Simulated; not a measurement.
# CaPdBi, PBEsol: a self-consistent calculation at fixed positions

Program: an electronic-structure code (development build), plane waves with its own PAW datasets. The cell is a known structure type with other elements put in, at an estimated volume. It was generated, and needn't be a real material.

## Input

Lengths are in Å, energies in eV and positions fractional. Keys for the starting density, mixing and convergence are left out.

```yaml
crystal:
  lattice:
    - [0.0, 3.37203987, 3.37203987]
    - [3.37203987, 0.0, 3.37203987]
    - [3.37203987, 3.37203987, 0.0]
  atoms:
    - { symbol: Ca, position: [0.0, 0.0, 0.0] }
    - { symbol: Pd, position: [0.25, 0.25, 0.25], spin: 1, spin_axis: [1.0, 0.0, 0.0] }
    - { symbol: Bi, position: [0.5, 0.5, 0.5] }
kpoints:
  mp_grid: { grid: [5, 5, 5], shift: [0.0, 0.0, 0.0] }
magnetization:
  noncollinear: true
  spin_orbit: false
  spin_spiral: { q: [0.0, 0.0, 0.0] }
scf:
  occupations: { method: fermi_dirac, width: 0.0241 }
hamiltonian:
  pseudopotentials: { kind: paw }
  xc: pbesol
basis:
  ecutwfc: 420
```

## Result

- Free energy: -20944.5720 eV per cell, -6981.5240 eV per atom (its zero depends on the PAW datasets)
- Energy extrapolated to zero smearing: -20944.5700 eV per cell
- Valence electrons: 43
- k-points at the start of the run: 10
- Spin: spinor wavefunctions, with every site's spin moment under 0.01 μB

Electrons near each atom are the smooth valence density's integral over a sphere (radii in Å: Ca 1.40, Pd 1.40, Bi 1.40). The spheres may overlap, only waves up to 11 Å⁻¹ are summed, and the values aren't ionic charges.

| Atom | Electrons |
|---|---|
| Ca 1 | 8.51 |
| Pd 2 | 17.31 |
| Bi 3 | 12.91 |

Long-wave Fourier components of the smooth valence density, as the integral over the cell of the density times exp(-iG·r), in electrons:

| h k l | d, Å | Re | Im |
|---|---|---|---|
| 0 1 0 | 3.894 | -3.24 | -13.8 |
| 1 0 0 | 3.894 | -3.24 | -13.8 |
| 0 0 1 | 3.894 | -3.24 | -13.8 |
| 1 1 1 | 3.894 | -3.24 | 13.8 |
| 0 1 1 | 3.372 | 2.29 | 0.00 |
| 1 0 1 | 3.372 | 2.29 | 0.00 |
| 1 1 0 | 3.372 | 2.29 | 0.00 |
| 1 -1 0 | 2.384 | 19.7 | 0.00 |
| 0 1 -1 | 2.384 | 19.7 | 0.00 |
| 1 0 -1 | 2.384 | 19.7 | 0.00 |
| 1 2 1 | 2.384 | 19.7 | 0.00 |
| 2 1 1 | 2.384 | 19.7 | 0.00 |
| 1 1 2 | 2.384 | 19.7 | 0.00 |
| 1 -1 1 | 2.033 | -0.80 | -7.51 |

This state isn't known to be the ground state.
